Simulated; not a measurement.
# Pt4Sr2, PBEsol: a self-consistent calculation at fixed positions

Program: an electronic-structure code (development build), plane waves with its own PAW datasets. The cell is a known structure type with other elements put in, at an estimated volume. It was generated, and needn't be a real material.

## Input

Lengths are in Å, energies in eV and positions fractional. Keys for the starting density, mixing and convergence are left out.

```yaml
crystal:
  lattice:
    - [0.0, 3.888382, 3.888382]
    - [3.888382, 0.0, 3.888382]
    - [3.888382, 3.888382, 0.0]
  atoms:
    - { symbol: Pt, position: [0.625, 0.625, 0.625] }
    - { symbol: Pt, position: [0.125, 0.625, 0.625] }
    - { symbol: Pt, position: [0.625, 0.625, 0.125] }
    - { symbol: Pt, position: [0.625, 0.125, 0.625] }
    - { symbol: Sr, position: [0.0, 0.0, 0.0] }
    - { symbol: Sr, position: [0.25, 0.25, 0.25] }
kpoints:
  mp_grid: { grid: [4, 4, 4], shift: [0.0, 0.0, 0.0] }
magnetization:
  spin_polarized: false
scf:
  occupations: { method: gaussian, width: 0.0384 }
  lower_state_search: "off"
hamiltonian:
  pseudopotentials: { kind: paw }
  xc: pbesol
basis:
  ecutwfc: 420
```

## Result

- Free energy: -56524.9202 eV per cell, -9420.8200 eV per atom (its zero depends on the PAW datasets)
- Energy extrapolated to zero smearing: -56524.9177 eV per cell
- Valence electrons: 92
- k-points at the start of the run: 8
- Spin: not polarised

Electrons near each atom are the smooth valence density's integral over a sphere (radii in Å: Pt 1.40, Sr 1.40). The spheres may overlap, only waves up to 11 Å⁻¹ are summed, and the values aren't ionic charges.

| Atom | Electrons |
|---|---|
| Pt 1 | 17.05 |
| Pt 2 | 17.05 |
| Pt 3 | 17.05 |
| Pt 4 | 17.05 |
| Sr 5 | 8.17 |
| Sr 6 | 8.17 |

Long-wave Fourier components of the smooth valence density, as its integral over the cell times exp(-iG·r), in electrons:

| h k l | d, Å | Re | Im |
|---|---|---|---|
| 0 1 0 | 4.490 | -13.4 | 13.4 |
| 1 0 0 | 4.490 | -13.4 | 13.4 |
| 0 0 1 | 4.490 | -13.4 | 13.4 |
| 1 1 1 | 4.490 | -13.4 | -13.4 |
| 0 1 -1 | 2.749 | 8.11 | 0.00 |
| 1 0 -1 | 2.749 | 8.11 | 0.00 |
| 1 2 1 | 2.749 | 8.11 | 0.00 |
| 1 -1 0 | 2.749 | 8.11 | 0.00 |
| 2 1 1 | 2.749 | 8.11 | 0.00 |
| 1 1 2 | 2.749 | 8.11 | 0.00 |
| 1 2 0 | 2.345 | 14.8 | 14.8 |
| 2 1 0 | 2.345 | 14.8 | 14.8 |
| 2 2 1 | 2.345 | 14.8 | -14.8 |
| 0 2 1 | 2.345 | 14.8 | 14.8 |

This state isn't known to be the ground state.
